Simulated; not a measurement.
# Ni2Te2, PBE +U: a self-consistent calculation at fixed positions

Program: an electronic-structure code (development build), plane waves with its own PAW datasets. The cell is a known structure type with other elements put in, at an estimated volume. It was generated, and needn't be a real material.

## Input

Lengths are in Å, energies in eV and positions fractional. Keys for the starting density, mixing and convergence are left out.

```yaml
crystal:
  lattice:
    - [5.63617895, 2.81808947, 2.81808947]
    - [2.81808947, 5.63617895, 2.81808947]
    - [2.81808947, 2.81808947, 5.63617895]
  atoms:
    - { symbol: Ni, position: [0.0, 0.0, 0.0], spin: 2.0 }
    - { symbol: Ni, position: [0.5, 0.5, 0.5], spin: 2.0 }
    - { symbol: Te, position: [0.25, 0.25, 0.25] }
    - { symbol: Te, position: [0.75, 0.75, 0.75] }
kpoints:
  mp_grid: { grid: [5, 5, 5], shift: [0.0, 0.0, 0.0] }
magnetization:
  spin_polarized: true
scf:
  occupations: { method: fermi_dirac }
hamiltonian:
  pseudopotentials: { kind: paw }
  xc: pbe
  hubbard:
    projectors: all-electron-ortho-atomic
    sites: [{ species: Ni, l: d, u_eff: 5.03 }]
basis:
  ecutwfc: 420
```

## Result

- Free energy: -25635.7656 eV per cell, -6408.9414 eV per atom (its zero depends on the PAW datasets)
- Energy extrapolated to zero smearing: -25635.7387 eV per cell
- Valence electrons: 68
- k-points at the start of the run: 63 (the crystal's symmetry wasn't imposed)
- Spin: collinear
- Total spin moment of the cell: about 1.8 μB

Electrons near each atom are the smooth valence density's integral over a sphere (radii in Å: Ni 1.38, Te 1.40). The spheres may overlap, only waves up to 11 Å⁻¹ are summed, and the values aren't ionic charges. The spin moments are the program's own, from other spheres that don't overlap.

| Atom | Electrons | Spin moment, μB |
|---|---|---|
| Ni 1 | 17.18 | 0.97 |
| Ni 2 | 17.18 | 0.97 |
| Te 3 | 14.07 | -0.07 |
| Te 4 | 14.07 | -0.07 |

Long-wave Fourier components of the smooth valence density, as the integral over the cell of the density times exp(-iG·r), in electrons:

| h k l | d, Å | Re | Im |
|---|---|---|---|
| 1 0 1 | 3.254 | 8.17 | 0.00 |
| 0 1 1 | 3.254 | 8.17 | 0.00 |
| 1 1 0 | 3.254 | 8.17 | 0.00 |
| 2 2 2 | 3.254 | 8.15 | 0.00 |
| 2 1 1 | 2.818 | 43.9 | 0.00 |
| 1 1 2 | 2.818 | 44.0 | 0.00 |
| 1 2 1 | 2.818 | 44.0 | 0.00 |
| 0 1 -1 | 1.993 | 33.0 | 0.00 |
| 1 0 -1 | 1.993 | 32.9 | 0.00 |
| 1 -1 0 | 1.993 | 32.9 | 0.00 |
| 3 2 3 | 1.993 | 32.9 | 0.00 |
| 3 3 2 | 1.993 | 32.9 | 0.00 |
| 2 3 3 | 1.993 | 33.0 | 0.00 |
| 2 0 0 | 1.699 | 8.45 | 0.00 |

This state isn't known to be the ground state.
